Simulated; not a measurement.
# F6PdC2, r2SCAN: a self-consistent calculation at fixed positions

Program: an electronic-structure code (development build), plane waves with its own PAW datasets. The cell is a known structure type with other elements put in, at an estimated volume. It was generated, and needn't be a real material.

## Input

Lengths are in Å, energies in eV and positions fractional. Keys for the starting density, mixing and convergence are left out.

```yaml
crystal:
  lattice:
    - [4.87527366, 0.0, 0.0]
    - [-2.43763633, 4.22211317, 0.0]
    - [0.0, 0.0, 3.97986687]
  atoms:
    - { symbol: F, position: [0.15, 0.85, 0.24] }
    - { symbol: F, position: [0.15, 0.3, 0.24] }
    - { symbol: F, position: [0.7, 0.85, 0.24] }
    - { symbol: F, position: [0.85, 0.15, 0.76] }
    - { symbol: F, position: [0.3, 0.15, 0.76] }
    - { symbol: F, position: [0.85, 0.7, 0.76] }
    - { symbol: Pd, position: [0.0, 0.0, 0.0] }
    - { symbol: C, position: [0.6667, 0.3333, 0.7] }
    - { symbol: C, position: [0.3333, 0.6667, 0.3] }
kpoints:
  mp_grid: { grid: [4, 4, 5], shift: [0.0, 0.0, 0.0] }
magnetization:
  spin_polarized: false
scf:
  occupations: { method: fermi_dirac }
  lower_state_search: "off"
hamiltonian:
  pseudopotentials: { kind: paw }
  xc: r2scan
basis:
  ecutwfc: 500
```

## Result

- Free energy: -12309.1486 eV per cell, -1367.6832 eV per atom (its zero depends on the PAW datasets)
- Energy extrapolated to zero smearing: -12309.0618 eV per cell
- Valence electrons: 68
- k-points at the start of the run: 27
- Spin: not polarised

Electrons near each atom are the smooth valence density's integral over a sphere (radii in Å: F 0.96, Pd 1.40, C 1.06). The spheres may overlap, only waves up to 11 Å⁻¹ are summed, and the values aren't ionic charges.

| Atom | Electrons |
|---|---|
| F 1 | 7.20 |
| F 2 | 7.20 |
| F 3 | 7.20 |
| F 4 | 7.20 |
| F 5 | 7.20 |
| F 6 | 7.20 |
| Pd 7 | 24.94 |
| C 8 | 3.78 |
| C 9 | 3.78 |

Long-wave Fourier components of the smooth valence density, as its integral over the cell times exp(-iG·r), in electrons:

| h k l | d, Å | Re | Im |
|---|---|---|---|
| 0 1 0 | 4.222 | 21.6 | 0.00 |
| 1 0 0 | 4.222 | 21.6 | 0.00 |
| 1 -1 0 | 4.222 | 21.5 | 0.00 |
| 0 0 1 | 3.980 | 13.9 | 0.00 |
| 0 1 1 | 2.896 | 22.6 | 0.00 |
| 0 1 -1 | 2.896 | 2.13 | 0.00 |
| 1 0 1 | 2.896 | 2.13 | 0.00 |
| 1 0 -1 | 2.896 | 22.6 | 0.00 |
| 1 -1 1 | 2.896 | 22.6 | 0.00 |
| 1 -1 -1 | 2.896 | 2.13 | 0.00 |
| 1 1 0 | 2.438 | 4.37 | 0.00 |
| 1 -2 0 | 2.438 | 4.37 | 0.00 |
| 2 -1 0 | 2.438 | 4.37 | 0.00 |
| 0 2 0 | 2.111 | -5.52 | 0.00 |

This state isn't known to be the ground state.
